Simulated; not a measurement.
# Ru2As4, PBE: a self-consistent calculation at fixed positions

Program: an electronic-structure code (development build), plane waves with its own PAW datasets. The cell is a known structure type with other elements put in, then strained and with its atoms displaced. It was generated, and needn't be a real material.

## Input

Lengths are in Å, energies in eV and positions fractional. Keys for the starting density, mixing and convergence are left out.

```yaml
crystal:
  lattice:
    - [5.592205, 0.034692, -0.043076]
    - [0.039682, 6.13951, 0.056963]
    - [-0.023982, 0.027724, 2.999059]
  atoms:
    - { symbol: Ru, position: [0.013907, 0.001269, 0.007696] }
    - { symbol: Ru, position: [0.506812, 0.508683, 0.520332] }
    - { symbol: As, position: [0.168787, 0.378922, 0.995336] }
    - { symbol: As, position: [0.82428, 0.632909, 0.013243] }
    - { symbol: As, position: [0.674454, 0.141792, 0.47653] }
    - { symbol: As, position: [0.34044, 0.884009, 0.506153] }
kpoints:
  mp_grid: { grid: [3, 3, 6], shift: [0.5, 0.0, 0.5] }
magnetization:
  spin_polarized: false
scf:
  occupations: { method: fermi_dirac }
  lower_state_search: "off"
hamiltonian:
  pseudopotentials: { kind: paw }
  xc: pbe
basis:
  ecutwfc: 420
```

## Result

- Free energy: -31184.0236 eV per cell, -5197.3373 eV per atom (its zero depends on the PAW datasets)
- Energy extrapolated to zero smearing: -31184.0181 eV per cell
- Valence electrons: 92
- k-points at the start of the run: 27
- Spin: not polarised

Electrons near each atom are the smooth valence density's integral over a sphere (radii in Å: Ru 1.40, As 1.40). The spheres may overlap, only waves up to 11 Å⁻¹ are summed, and the values aren't ionic charges.

| Atom | Electrons |
|---|---|
| Ru 1 | 15.36 |
| Ru 2 | 15.42 |
| As 3 | 14.18 |
| As 4 | 14.27 |
| As 5 | 14.20 |
| As 6 | 14.29 |

Long-wave Fourier components of the smooth valence density, as its integral over the cell times exp(-iG·r), in electrons:

| h k l | d, Å | Re | Im |
|---|---|---|---|
| 0 1 0 | 6.138 | -0.25 | -0.13 |
| 1 0 0 | 5.591 | -0.78 | 0.26 |
| 1 1 0 | 4.160 | 8.10 | -2.87 |
| 1 -1 0 | 4.107 | 8.35 | -1.20 |
| 0 2 0 | 3.069 | 18.0 | -1.03 |
| 0 0 1 | 2.998 | 0.14 | -0.85 |
| 2 0 0 | 2.796 | -2.41 | -1.93 |
| 0 1 1 | 2.714 | -8.98 | -0.94 |
| 1 2 0 | 2.705 | 32.3 | -3.85 |
| 1 -2 0 | 2.676 | -31.8 | -4.53 |
| 0 1 -1 | 2.675 | -7.78 | 2.67 |
| 1 0 -1 | 2.660 | 32.6 | -0.01 |
| 1 0 1 | 2.625 | 36.8 | -2.59 |
| 2 1 0 | 2.557 | -20.8 | 2.65 |

This state isn't known to be the ground state.
